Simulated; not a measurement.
# Hg8I4O4, r2SCAN: a self-consistent calculation at fixed positions

Program: an electronic-structure code (development build), plane waves with its own PAW datasets. The cell is a slab in vacuum. It was generated, and needn't be a real material.

## Input

Lengths are in Å, energies in eV and positions fractional. Keys for the starting density, mixing and convergence are left out.

```yaml
crystal:
  lattice:
    - [7.00002, 0.0, 0.0]
    - [0.047961, -6.782845, 0.0]
    - [0.0, 0.0, 23.21928598]
  atoms:
    - { symbol: Hg, position: [0.314878, 0.996124, 0.6263836] }
    - { symbol: Hg, position: [0.827365, 0.757198, 0.366075] }
    - { symbol: Hg, position: [0.151873, 0.258946, 0.37088077] }
    - { symbol: Hg, position: [0.633045, 0.477942, 0.63392501] }
    - { symbol: Hg, position: [0.082383, 0.917453, 0.48870565] }
    - { symbol: Hg, position: [0.617471, 0.844254, 0.49203118] }
    - { symbol: Hg, position: [0.412815, 0.338918, 0.50113112] }
    - { symbol: Hg, position: [0.906804, 0.402849, 0.49541407] }
    - { symbol: I, position: [0.314951, 0.715239, 0.39803584] }
    - { symbol: I, position: [0.827758, 0.018565, 0.59551246] }
    - { symbol: I, position: [0.157933, 0.565806, 0.60104379] }
    - { symbol: I, position: [0.670017, 0.220015, 0.39677044] }
    - { symbol: O, position: [0.346085, 0.97418, 0.54065976] }
    - { symbol: O, position: [0.841112, 0.760503, 0.46173994] }
    - { symbol: O, position: [0.147349, 0.28023, 0.45549124] }
    - { symbol: O, position: [0.662393, 0.503748, 0.54621022] }
kpoints:
  mp_grid: { grid: [3, 3, 1], shift: [0.5, 0.5, 0.0] }
magnetization:
  spin_polarized: false
scf:
  occupations: { method: fermi_dirac, width: 0.0146 }
  lower_state_search: "off"
hamiltonian:
  pseudopotentials: { kind: paw }
  xc: r2scan
efield:
  axis: 3
  dipole_correction: true
  amplitude: 0.243
basis:
  ecutwfc: 500
```

## Result

- Free energy: -142996.7350 eV per cell, -8937.2959 eV per atom (its zero depends on the PAW datasets)
- Energy extrapolated to zero smearing: -142996.7283 eV per cell
- Valence electrons: 252
- k-points at the start of the run: 5
- Spin: not polarised

Electrons near each atom are the smooth valence density's integral over a sphere (radii in Å: Hg 1.40, I 1.40, O 0.95). The spheres may overlap, only waves up to 11 Å⁻¹ are summed, and the values aren't ionic charges.

| Atom | Electrons |
|---|---|
| Hg 1 | 18.54 |
| Hg 2 | 18.51 |
| Hg 3 | 18.62 |
| Hg 4 | 18.51 |
| Hg 5 | 18.54 |
| Hg 6 | 18.90 |
| Hg 7 | 18.42 |
| Hg 8 | 18.55 |
| I 9 | 15.06 |
| I 10 | 15.06 |
| I 11 | 15.05 |
| I 12 | 15.05 |
| O 13 | 5.57 |
| O 14 | 5.80 |
| O 15 | 5.67 |
| O 16 | 5.57 |

Long-wave Fourier components of the smooth valence density, as its integral over the cell times exp(-iG·r), in electrons:

| h k l | d, Å | Re | Im |
|---|---|---|---|
| 0 0 1 | 23.219 | -210 | -3.78 |
| 0 0 2 | 11.610 | 111 | 5.81 |
| 0 0 3 | 7.740 | -11.8 | -5.92 |
| 1 0 0 | 7.000 | 4.03 | 2.40 |
| 0 1 0 | 6.783 | 1.27 | 1.73 |
| 1 0 1 | 6.702 | -1.12 | -17.5 |
| 1 0 -1 | 6.702 | -6.61 | 13.0 |
| 0 1 1 | 6.511 | -2.08 | -2.27 |
| 0 1 -1 | 6.511 | -2.05 | -0.07 |
| 1 0 2 | 5.995 | -0.15 | 21.1 |
| 1 0 -2 | 5.995 | 6.84 | -16.1 |
| 0 1 2 | 5.857 | 4.18 | 0.73 |
| 0 1 -2 | 5.857 | 2.74 | -0.91 |
| 0 0 4 | 5.805 | -36.9 | 5.56 |

This state isn't known to be the ground state.
